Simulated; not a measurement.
# Bi4Au4, a composed functional: a self-consistent calculation at fixed positions

Program: an electronic-structure code (development build), plane waves with its own PAW datasets. The cell is a known structure type with other elements put in, at an estimated volume. It was generated, and needn't be a real material.

## Input

Lengths are in Å, energies in eV and positions fractional. Keys for the starting density, mixing and convergence are left out.

```yaml
crystal:
  lattice:
    - [5.402181, 0.0, 0.0]
    - [0.0, 4.404615, 0.0]
    - [0.0, 0.0, 8.189755]
  atoms:
    - { symbol: Bi, position: [0.25, 0.5, 0.18132] }
    - { symbol: Bi, position: [0.75, 0.5, 0.81868] }
    - { symbol: Au, position: [0.25, 0.0, 0.41838] }
    - { symbol: Au, position: [0.75, 0.0, 0.58162] }
    - { symbol: Bi, position: [0.25, 0.0, 0.75927] }
    - { symbol: Bi, position: [0.75, 0.0, 0.24073] }
    - { symbol: Au, position: [0.0, 0.5, 0.5] }
    - { symbol: Au, position: [0.5, 0.5, 0.5] }
kpoints:
  mp_grid: { grid: [4, 4, 3], shift: [0.5, 0.0, 0.0] }
magnetization:
  spin_polarized: false
scf:
  occupations: { method: cold, width: 0.1197 }
  lower_state_search: "off"
hamiltonian:
  pseudopotentials: { kind: paw }
  xc: { exchange: { rpbe: 0.24, rpw86: 0.76 }, correlation: pbe }
basis:
  ecutwfc: 420
```

## Result

- Free energy: -102711.6276 eV per cell, -12838.9534 eV per atom (its zero depends on the PAW datasets)
- Energy extrapolated to zero smearing: -102711.6250 eV per cell
- Valence electrons: 136
- k-points at the start of the run: 12
- Spin: not polarised

Electrons near each atom are the smooth valence density's integral over a sphere (radii in Å: Bi 1.40, Au 1.40). The spheres may overlap, only waves up to 11 Å⁻¹ are summed, and the values aren't ionic charges.

| Atom | Electrons |
|---|---|
| Bi 1 | 12.81 |
| Bi 2 | 12.81 |
| Au 3 | 18.14 |
| Au 4 | 18.14 |
| Bi 5 | 12.77 |
| Bi 6 | 12.77 |
| Au 7 | 18.14 |
| Au 8 | 18.14 |

Long-wave Fourier components of the smooth valence density, as its integral over the cell times exp(-iG·r), in electrons:

| h k l | d, Å | Re | Im |
|---|---|---|---|
| 0 0 1 | 8.190 | -53.3 | 0.00 |
| 1 0 1 | 4.510 | -12.9 | 0.00 |
| 1 0 -1 | 4.510 | 12.9 | 0.00 |
| 0 1 0 | 4.405 | -0.04 | 0.00 |
| 0 0 2 | 4.095 | 10.1 | 0.00 |
| 0 1 1 | 3.879 | -3.51 | 0.00 |
| 0 1 -1 | 3.879 | -3.51 | 0.00 |
| 1 0 2 | 3.263 | 10.3 | 0.00 |
| 1 0 -2 | 3.263 | -10.3 | 0.00 |
| 1 1 1 | 3.151 | 19.5 | 0.00 |
| 1 1 -1 | 3.151 | -19.5 | 0.00 |
| 1 -1 1 | 3.151 | 19.5 | 0.00 |
| 1 -1 -1 | 3.151 | -19.5 | 0.00 |
| 0 1 2 | 2.999 | -16.6 | 0.00 |

This state isn't known to be the ground state.
